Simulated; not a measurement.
# Lu8Ba4, r2SCAN: a self-consistent calculation at fixed positions

Program: an electronic-structure code (development build), plane waves with its own PAW datasets. The cell is a known structure type with other elements put in, at an estimated volume. It was generated, and needn't be a real material.

## Input

Lengths are in Å, energies in eV and positions fractional. Keys for the starting density, mixing and convergence are left out.

```yaml
crystal:
  lattice:
    - [7.927885, 0.0, 0.0]
    - [0.0, 4.747535, 0.0]
    - [0.0, 0.0, 9.501775]
  atoms:
    - { symbol: Lu, position: [0.0284, 0.25, 0.8401] }
    - { symbol: Lu, position: [0.4716, 0.75, 0.3401] }
    - { symbol: Lu, position: [0.5284, 0.25, 0.6599] }
    - { symbol: Lu, position: [0.9716, 0.75, 0.1599] }
    - { symbol: Ba, position: [0.2447, 0.25, 0.1149] }
    - { symbol: Ba, position: [0.2553, 0.75, 0.6149] }
    - { symbol: Ba, position: [0.7447, 0.25, 0.3851] }
    - { symbol: Ba, position: [0.7553, 0.75, 0.8851] }
    - { symbol: Lu, position: [0.1422, 0.25, 0.4272] }
    - { symbol: Lu, position: [0.3578, 0.75, 0.9272] }
    - { symbol: Lu, position: [0.6422, 0.25, 0.0728] }
    - { symbol: Lu, position: [0.8578, 0.75, 0.5728] }
kpoints:
  mp_grid: { grid: [3, 4, 2], shift: [0.5, 0.5, 0.0] }
magnetization:
  spin_polarized: false
scf:
  occupations: { method: gaussian, width: 0.0419 }
  lower_state_search: "off"
hamiltonian:
  pseudopotentials: { kind: paw }
  xc: r2scan
basis:
  ecutwfc: 500
```

## Result

- Free energy: -141799.4204 eV per cell, -11816.6184 eV per atom (its zero depends on the PAW datasets)
- Energy extrapolated to zero smearing: -141799.4176 eV per cell
- Valence electrons: 240
- k-points at the start of the run: 8
- Spin: not polarised

Electrons near each atom are the smooth valence density's integral over a sphere (radii in Å: Lu 1.40, Ba 1.40). The spheres may overlap, only waves up to 11 Å⁻¹ are summed, and the values aren't ionic charges.

| Atom | Electrons |
|---|---|
| Lu 1 | 22.80 |
| Lu 2 | 22.80 |
| Lu 3 | 22.80 |
| Lu 4 | 22.80 |
| Ba 5 | 7.67 |
| Ba 6 | 7.67 |
| Ba 7 | 7.67 |
| Ba 8 | 7.67 |
| Lu 9 | 22.94 |
| Lu 10 | 22.94 |
| Lu 11 | 22.94 |
| Lu 12 | 22.94 |

Long-wave Fourier components of the smooth valence density, as its integral over the cell times exp(-iG·r), in electrons:

| h k l | d, Å | Re | Im |
|---|---|---|---|
| 1 0 1 | 6.087 | -2.40 | 0.00 |
| 1 0 -1 | 6.087 | -2.40 | 0.00 |
| 0 0 2 | 4.751 | 18.8 | 0.00 |
| 0 1 1 | 4.247 | 17.7 | 0.00 |
| 0 1 -1 | 4.247 | -17.7 | 0.00 |
| 1 0 2 | 4.075 | 40.8 | 0.00 |
| 1 0 -2 | 4.075 | -40.8 | 0.00 |
| 2 0 0 | 3.964 | 36.5 | 0.00 |
| 1 1 1 | 3.744 | 32.1 | 0.00 |
| 1 1 -1 | 3.744 | 32.1 | 0.00 |
| 1 -1 1 | 3.744 | -32.1 | 0.00 |
| 1 -1 -1 | 3.744 | -32.1 | 0.00 |
| 2 0 1 | 3.658 | -11.2 | 0.00 |
| 2 0 -1 | 3.658 | 11.2 | 0.00 |

This state isn't known to be the ground state.
